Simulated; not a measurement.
# SeTl2Br6, a composed functional: a self-consistent calculation at fixed positions

Program: an electronic-structure code (development build), plane waves with its own PAW datasets. The cell is a known structure type with other elements put in, then strained and with its atoms displaced. It was generated, and needn't be a real material.

## Input

Lengths are in Å, energies in eV and positions fractional. Keys for the starting density, mixing and convergence are left out.

```yaml
crystal:
  lattice:
    - [-0.021486, 5.097031, 5.147351]
    - [5.120963, -0.036953, 5.162819]
    - [5.1101, 5.101636, -0.02609]
  atoms:
    - { symbol: Se, position: [0.992189, 0.992576, 0.006547] }
    - { symbol: Tl, position: [0.253709, 0.254077, 0.244507] }
    - { symbol: Tl, position: [0.769268, 0.756964, 0.742318] }
    - { symbol: Br, position: [0.743506, 0.238169, 0.250227] }
    - { symbol: Br, position: [0.247926, 0.759632, 0.250932] }
    - { symbol: Br, position: [0.272817, 0.762018, 0.726849] }
    - { symbol: Br, position: [0.763365, 0.270767, 0.748853] }
    - { symbol: Br, position: [0.257775, 0.247237, 0.731276] }
    - { symbol: Br, position: [0.776745, 0.749979, 0.247361] }
kpoints:
  mp_grid: { grid: [2, 2, 2], shift: [0, 0, 0] }
magnetization:
  spin_polarized: false
scf:
  occupations: { method: gaussian, width: 0.0125 }
hamiltonian:
  pseudopotentials: { kind: paw }
  xc: { preset: r2scan0, exx: 0.39 }
basis:
  ecutwfc: 500
```

## Result

The hybrid ran on the mesh above. Its free energy and density were then corrected to a 3×3×3 mesh, by adding the change that an r2SCAN run showed between the two meshes.

- Free energy: -45142.1616 eV per cell, -5015.7957 eV per atom (its zero depends on the PAW datasets)
- Valence electrons: 84
- k-points at the start of the run: 8
- Spin: not polarised

Electrons near each atom are the smooth valence density's integral over a sphere (radii in Å: Se 1.40, Tl 1.40, Br 1.40). The spheres may overlap, only waves up to 11 Å⁻¹ are summed, and the values aren't ionic charges.

| Atom | Electrons |
|---|---|
| Se 1 | 14.79 |
| Tl 2 | 11.08 |
| Tl 3 | 11.08 |
| Br 4 | 6.07 |
| Br 5 | 6.07 |
| Br 6 | 6.06 |
| Br 7 | 6.08 |
| Br 8 | 6.07 |
| Br 9 | 6.11 |

Long-wave Fourier components of the smooth valence density, as its integral over the cell times exp(-iG·r), in electrons:

| h k l | d, Å | Re | Im |
|---|---|---|---|
| 0 1 0 | 5.956 | 14.8 | 0.60 |
| 0 0 1 | 5.939 | 12.4 | -0.51 |
| 1 0 0 | 5.933 | 15.2 | 0.36 |
| 1 1 1 | 5.899 | 16.1 | 0.58 |
| 1 1 0 | 5.168 | 3.55 | 2.60 |
| 0 1 1 | 5.126 | 3.56 | -1.00 |
| 1 0 1 | 5.118 | 3.60 | 0.88 |
| 0 1 -1 | 3.651 | 20.2 | 0.45 |
| 1 0 -1 | 3.643 | 20.5 | 1.24 |
| 1 2 1 | 3.636 | 20.2 | -2.10 |
| 1 -1 0 | 3.633 | 20.3 | -1.53 |
| 2 1 1 | 3.622 | 20.3 | 1.05 |
| 1 1 2 | 3.610 | 20.3 | 0.30 |
| 1 2 0 | 3.118 | 10.1 | 1.78 |

This state isn't known to be the ground state.
